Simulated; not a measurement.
# Ag2S4Fe2, a composed functional: a self-consistent calculation at fixed positions

Program: an electronic-structure code (development build), plane waves with its own PAW datasets. The cell is strained, with displaced atoms. It was generated, and needn't be a real material.

## Input

Lengths are in Å, energies in eV and positions fractional. Keys for the starting density, mixing and convergence are left out.

```yaml
crystal:
  lattice:
    - [-0.001417, 5.619238, 0.014856]
    - [5.69032, -0.001417, -0.000803]
    - [2.845182, 2.795393, -5.130959]
  atoms:
    - { symbol: Ag, position: [0.005454, 0.018148, 0.994294] }
    - { symbol: Ag, position: [0.758773, 0.241783, 0.53239] }
    - { symbol: S, position: [0.366761, 0.445495, 0.771605] }
    - { symbol: S, position: [0.619324, 0.130521, 0.195583] }
    - { symbol: S, position: [0.835508, 0.851337, 0.760197] }
    - { symbol: S, position: [0.166028, 0.559123, 0.315826] }
    - { symbol: Fe, position: [0.471044, 0.517815, 0.969006] }
    - { symbol: Fe, position: [0.227082, 0.716375, 0.534282] }
kpoints:
  mp_grid: { grid: [4, 4, 4], shift: [0.0, 0.0, 0.0] }
magnetization:
  spin_polarized: false
scf:
  occupations: { method: gaussian, width: 0.1175 }
  lower_state_search: "off"
hamiltonian:
  pseudopotentials: { kind: paw }
  xc: { exchange: slater, correlation: lyp }
basis:
  ecutwfc: 420
```

## Result

- Free energy: -27002.9916 eV per cell, -3375.3740 eV per atom (its zero depends on the PAW datasets)
- Energy extrapolated to zero smearing: -27002.9610 eV per cell
- Valence electrons: 94
- k-points at the start of the run: 36
- Spin: not polarised

Electrons near each atom are the smooth valence density's integral over a sphere (radii in Å: Ag 1.40, S 1.32, Fe 1.40). The spheres may overlap, only waves up to 11 Å⁻¹ are summed, and the values aren't ionic charges.

| Atom | Electrons |
|---|---|
| Ag 1 | 18.07 |
| Ag 2 | 18.17 |
| S 3 | 6.11 |
| S 4 | 5.22 |
| S 5 | 5.42 |
| S 6 | 5.42 |
| Fe 7 | 16.44 |
| Fe 8 | 15.90 |

Long-wave Fourier components of the smooth valence density, as its integral over the cell times exp(-iG·r), in electrons:

| h k l | d, Å | Re | Im |
|---|---|---|---|
| 0 0 1 | 5.138 | 1.00 | 10.1 |
| 0 1 1 | 4.979 | 3.14 | -2.72 |
| 0 1 0 | 4.977 | -2.54 | -2.31 |
| 1 0 0 | 4.941 | 3.56 | -0.99 |
| 1 0 1 | 4.919 | -3.40 | -4.05 |
| 1 -1 0 | 3.999 | -0.14 | 11.7 |
| 1 1 1 | 3.997 | 0.30 | 3.95 |
| 1 -1 -1 | 3.162 | 49.9 | -5.68 |
| 1 1 0 | 3.160 | 48.1 | 13.6 |
| 1 -1 1 | 3.150 | 47.0 | 8.91 |
| 1 1 2 | 3.150 | 45.9 | -10.9 |
| 0 1 2 | 2.935 | -1.05 | -7.85 |
| 0 1 -1 | 2.934 | 6.32 | 2.73 |
| 1 0 -1 | 2.932 | -1.61 | -1.27 |

This state isn't known to be the ground state.
